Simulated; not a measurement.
# Ti2Cl4, PBE +U with spin-orbit coupling: a self-consistent calculation at fixed positions

Program: an electronic-structure code (development build), plane waves with its own PAW datasets. The cell is a known structure type with other elements put in, at an estimated volume. It was generated, and needn't be a real material.

## Input

Lengths are in Å, energies in eV and positions fractional. Keys for the starting density, mixing and convergence are left out.

```yaml
crystal:
  lattice:
    - [6.03541298, 0.0, 0.0]
    - [0.0, 6.03541298, 0.0]
    - [0.0, 0.0, 3.96738884]
  atoms:
    - { symbol: Ti, position: [0.0, 0.0, 0.0] }
    - { symbol: Ti, position: [0.5, 0.5, 0.5] }
    - { symbol: Cl, position: [0.304, 0.304, 0.0] }
    - { symbol: Cl, position: [0.696, 0.696, 0.0] }
    - { symbol: Cl, position: [0.804, 0.196, 0.5] }
    - { symbol: Cl, position: [0.196, 0.804, 0.5] }
kpoints:
  mp_grid: { grid: [3, 3, 5], shift: [0.5, 0.5, 0.5] }
magnetization:
  noncollinear: true
  spin_orbit: true
scf:
  occupations: { method: fermi_dirac, width: 0.0307 }
hamiltonian:
  pseudopotentials: { kind: paw_fr }
  xc: pbe
  hubbard:
    projectors: all-electron-ortho-atomic
    sites: [{ species: Ti, l: d, u_eff: 6.8 }]
basis:
  ecutwfc: 420
```

## Result

- Free energy: -9319.0725 eV per cell, -1553.1787 eV per atom (its zero depends on the PAW datasets)
- Energy extrapolated to zero smearing: -9319.0725 eV per cell
- Valence electrons: 52
- k-points at the start of the run: 9
- Spin: spinor wavefunctions, with every site's spin moment under 0.01 μB

Electrons near each atom are the smooth valence density's integral over a sphere (radii in Å: Ti 1.40, Cl 1.28). The spheres may overlap, only waves up to 11 Å⁻¹ are summed, and the values aren't ionic charges.

| Atom | Electrons |
|---|---|
| Ti 1 | 10.54 |
| Ti 2 | 10.54 |
| Cl 3 | 6.31 |
| Cl 4 | 6.31 |
| Cl 5 | 6.31 |
| Cl 6 | 6.31 |

Eigenvalues of the Hubbard occupation matrices (spin and orbital together):

- Ti 1 3d: 0.02 0.02 0.03 0.03 0.10 0.10 0.10 0.10 0.99 0.99
- Ti 2 3d: 0.02 0.02 0.03 0.03 0.10 0.10 0.10 0.10 0.99 0.99

Long-wave Fourier components of the smooth valence density, as its integral over the cell times exp(-iG·r), in electrons:

| h k l | d, Å | Re | Im |
|---|---|---|---|
| 1 1 0 | 4.268 | 20.0 | 0.00 |
| 1 -1 0 | 4.268 | 20.0 | 0.00 |
| 0 1 1 | 3.315 | 10.1 | 0.00 |
| 0 1 -1 | 3.315 | 10.1 | 0.00 |
| 1 0 1 | 3.315 | 10.1 | 0.00 |
| 1 0 -1 | 3.315 | 10.1 | 0.00 |
| 0 2 0 | 3.018 | 3.60 | 0.00 |
| 2 0 0 | 3.018 | 3.60 | 0.00 |
| 1 1 1 | 2.906 | -12.0 | 0.00 |
| 1 1 -1 | 2.906 | -12.0 | 0.00 |
| 1 -1 1 | 2.906 | 12.0 | 0.00 |
| 1 -1 -1 | 2.906 | 12.0 | 0.00 |
| 1 2 0 | 2.699 | 7.11 | 0.00 |
| 1 -2 0 | 2.699 | -7.11 | 0.00 |

A later search on this cell and these settings reached a lower state, so the state above isn't the ground state.
